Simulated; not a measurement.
# RbN, a composed functional: a self-consistent calculation at fixed positions

Program: an electronic-structure code (development build), plane waves with its own PAW datasets. The cell is a known structure type with other elements put in, then strained and with its atoms displaced. It was generated, and needn't be a real material.

## Input

Lengths are in Å, energies in eV and positions fractional. Keys for the starting density, mixing and convergence are left out.

```yaml
crystal:
  lattice:
    - [-0.03201, 2.894335, 2.814158]
    - [2.854936, 0.003005, 2.779143]
    - [2.887059, 2.891442, -0.029118]
  atoms:
    - { symbol: Rb, position: [0.502181, 0.486356, 0.526301] }
    - { symbol: "N", position: [0.050851, 0.996003, 0.976577] }
kpoints:
  mp_grid: { grid: [5, 6, 5], shift: [0.5, 0.5, 0.5] }
magnetization:
  spin_polarized: false
scf:
  occupations: { method: fermi_dirac }
  lower_state_search: "off"
hamiltonian:
  pseudopotentials: { kind: paw }
  xc:
    exchange: { pbe: { weight: 1.0, kappa: 0.819, mu: 0.131 } }
    correlation: pbe
basis:
  ecutwfc: 420
```

## Result

- Free energy: -3588.9119 eV per cell, -1794.4559 eV per atom (its zero depends on the PAW datasets)
- Energy extrapolated to zero smearing: -3588.8079 eV per cell
- Valence electrons: 14
- k-points at the start of the run: 75
- Spin: not polarised

Electrons near each atom are the smooth valence density's integral over a sphere (radii in Å: Rb 1.40, N 1.02). The spheres may overlap, only waves up to 11 Å⁻¹ are summed, and the values aren't ionic charges.

| Atom | Electrons |
|---|---|
| Rb 1 | 7.51 |
| N 2 | 4.30 |

Long-wave Fourier components of the smooth valence density, as its integral over the cell times exp(-iG·r), in electrons:

| h k l | d, Å | Re | Im |
|---|---|---|---|
| 1 0 0 | 3.333 | -1.28 | -1.07 |
| 0 0 1 | 3.328 | -1.07 | 1.30 |
| 1 1 1 | 3.283 | -1.08 | -0.09 |
| 0 1 0 | 3.278 | -1.04 | -0.30 |
| 1 0 1 | 2.891 | 7.07 | -1.26 |
| 0 1 1 | 2.886 | 7.11 | 0.24 |
| 1 1 0 | 2.811 | 6.82 | -0.65 |
| 1 1 2 | 2.043 | 3.85 | -0.49 |
| 1 -1 0 | 2.043 | 3.78 | -0.86 |
| 1 0 -1 | 2.037 | 3.66 | -0.61 |
| 2 1 1 | 2.018 | 3.59 | -1.08 |
| 0 1 -1 | 2.013 | 3.72 | 0.22 |
| 1 2 1 | 1.991 | 3.69 | -0.25 |
| 1 -1 -1 | 1.748 | 0.16 | -0.76 |

This state isn't known to be the ground state.
